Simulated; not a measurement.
# Cu4Ce2, r2SCAN: a self-consistent calculation at fixed positions

Program: an electronic-structure code (development build), plane waves with its own PAW datasets. The cell is a known structure type with other elements put in, at an estimated volume. It was generated, and needn't be a real material.

## Input

Lengths are in Å, energies in eV and positions fractional. Keys for the starting density, mixing and convergence are left out.

```yaml
crystal:
  lattice:
    - [-2.22280457, 3.49981386, 3.81616343]
    - [4.44561014, 0.0, 0.0]
    - [2.22280457, 3.49981386, -3.81616343]
  atoms:
    - { symbol: Cu, position: [0.23, 0.17, 0.89] }
    - { symbol: Cu, position: [0.61, 0.17, 0.27] }
    - { symbol: Cu, position: [0.77, 0.83, 0.11] }
    - { symbol: Cu, position: [0.39, 0.83, 0.73] }
    - { symbol: Ce, position: [0.79, 0.54, 0.71] }
    - { symbol: Ce, position: [0.21, 0.46, 0.29] }
kpoints:
  mp_grid: { grid: [4, 5, 4], shift: [0.5, 0.5, 0.5] }
magnetization:
  spin_polarized: false
scf:
  occupations: { method: fermi_dirac, width: 0.1104 }
  lower_state_search: standard
hamiltonian:
  pseudopotentials: { kind: paw }
  xc: r2scan
basis:
  ecutwfc: 500
```

## Result

- Free energy: -39704.9128 eV per cell, -6617.4855 eV per atom (its zero depends on the PAW datasets)
- Energy extrapolated to zero smearing: -39704.6495 eV per cell
- Valence electrons: 100
- k-points at the start of the run: 26
- Spin: not polarised

Electrons near each atom are the smooth valence density's integral over a sphere (radii in Å: Cu 1.40, Ce 1.40). The spheres may overlap, only waves up to 11 Å⁻¹ are summed, and the values aren't ionic charges.

| Atom | Electrons |
|---|---|
| Cu 1 | 18.54 |
| Cu 2 | 18.54 |
| Cu 3 | 18.54 |
| Cu 4 | 18.54 |
| Ce 5 | 9.33 |
| Ce 6 | 9.33 |

Long-wave Fourier components of the smooth valence density, as its integral over the cell times exp(-iG·r), in electrons:

| h k l | d, Å | Re | Im |
|---|---|---|---|
| 1 0 0 | 5.159 | -18.1 | 0.00 |
| 0 0 1 | 5.159 | 18.1 | 0.00 |
| 0 1 0 | 3.841 | 18.6 | 0.00 |
| 1 -1 -1 | 3.841 | 18.6 | 0.00 |
| 1 0 -1 | 3.816 | -23.2 | 0.00 |
| 1 0 1 | 3.500 | 34.0 | 0.00 |
| 0 1 -1 | 2.676 | 20.5 | 0.00 |
| 1 1 0 | 2.676 | -20.5 | 0.00 |
| 1 -1 -2 | 2.676 | 20.5 | 0.00 |
| 2 -1 -1 | 2.676 | -20.5 | 0.00 |
| 1 1 1 | 2.587 | 25.6 | 0.00 |
| 0 1 2 | 2.587 | 25.6 | 0.00 |
| 1 -1 1 | 2.587 | 25.6 | 0.00 |
| 2 -1 0 | 2.587 | 25.6 | 0.00 |

This state isn't known to be the ground state.
